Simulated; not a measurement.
# Ge4Sn4Sm4, PBE: a self-consistent calculation at fixed positions

Program: an electronic-structure code (development build), plane waves with its own PAW datasets. The cell is a known structure type with other elements put in, then strained and with its atoms displaced. It was generated, and needn't be a real material.

## Input

Lengths are in Å, energies in eV and positions fractional. Keys for the starting density, mixing and convergence are left out.

```yaml
crystal:
  lattice:
    - [8.671161, -0.084447, -0.179918]
    - [-0.050792, 4.914766, 0.104796]
    - [-0.192455, 0.186375, 8.860344]
  atoms:
    - { symbol: Ge, position: [0.63759, 0.254383, 0.05963] }
    - { symbol: Ge, position: [0.857125, 0.74273, 0.570236] }
    - { symbol: Ge, position: [0.148741, 0.245186, 0.434842] }
    - { symbol: Ge, position: [0.358198, 0.763928, 0.934193] }
    - { symbol: Sn, position: [0.280039, 0.248799, 0.116329] }
    - { symbol: Sn, position: [0.219942, 0.759329, 0.606287] }
    - { symbol: Sn, position: [0.779399, 0.250092, 0.393974] }
    - { symbol: Sn, position: [0.725183, 0.744021, 0.897219] }
    - { symbol: Sm, position: [0.510027, 0.247777, 0.691023] }
    - { symbol: Sm, position: [0.998434, 0.740921, 0.184777] }
    - { symbol: Sm, position: [0.008449, 0.252395, 0.818301] }
    - { symbol: Sm, position: [0.492752, 0.753345, 0.314377] }
kpoints:
  mp_grid: { grid: [2, 4, 2], shift: [0.0, 0.0, 0.0] }
magnetization:
  spin_polarized: false
scf:
  occupations: { method: fermi_dirac }
  lower_state_search: "off"
hamiltonian:
  pseudopotentials: { kind: paw }
  xc: pbe
basis:
  ecutwfc: 420
```

## Result

- Free energy: -74239.8516 eV per cell, -6186.6543 eV per atom (its zero depends on the PAW datasets)
- Energy extrapolated to zero smearing: -74238.0298 eV per cell
- Valence electrons: 176
- k-points at the start of the run: 12
- Spin: not polarised

Electrons near each atom are the smooth valence density's integral over a sphere (radii in Å: Ge 1.40, Sn 1.40, Sm 1.40). The spheres may overlap, only waves up to 11 Å⁻¹ are summed, and the values aren't ionic charges.

| Atom | Electrons |
|---|---|
| Ge 1 | 12.64 |
| Ge 2 | 12.63 |
| Ge 3 | 12.65 |
| Ge 4 | 12.61 |
| Sn 5 | 12.19 |
| Sn 6 | 12.18 |
| Sn 7 | 12.17 |
| Sn 8 | 12.20 |
| Sm 9 | 13.58 |
| Sm 10 | 13.58 |
| Sm 11 | 13.57 |
| Sm 12 | 13.57 |

Long-wave Fourier components of the smooth valence density, as its integral over the cell times exp(-iG·r), in electrons:

| h k l | d, Å | Re | Im |
|---|---|---|---|
| 0 0 1 | 8.849 | 0.84 | 0.10 |
| 1 0 0 | 8.664 | -0.41 | -0.81 |
| 1 0 -1 | 6.324 | -12.8 | 0.39 |
| 1 0 1 | 6.065 | -16.4 | 1.02 |
| 0 1 0 | 4.911 | 0.40 | -0.10 |
| 0 0 2 | 4.424 | 8.60 | 0.66 |
| 0 1 1 | 4.372 | -3.11 | 0.61 |
| 2 0 0 | 4.332 | -4.03 | -0.71 |
| 1 -1 0 | 4.307 | -1.51 | -3.75 |
| 1 1 0 | 4.238 | -1.76 | -1.80 |
| 0 1 -1 | 4.220 | 2.42 | -0.64 |
| 1 0 -2 | 4.009 | 12.0 | 2.29 |
| 1 -1 -1 | 3.963 | -2.11 | -0.10 |
| 2 0 -1 | 3.957 | 7.11 | -0.65 |

This state isn't known to be the ground state.
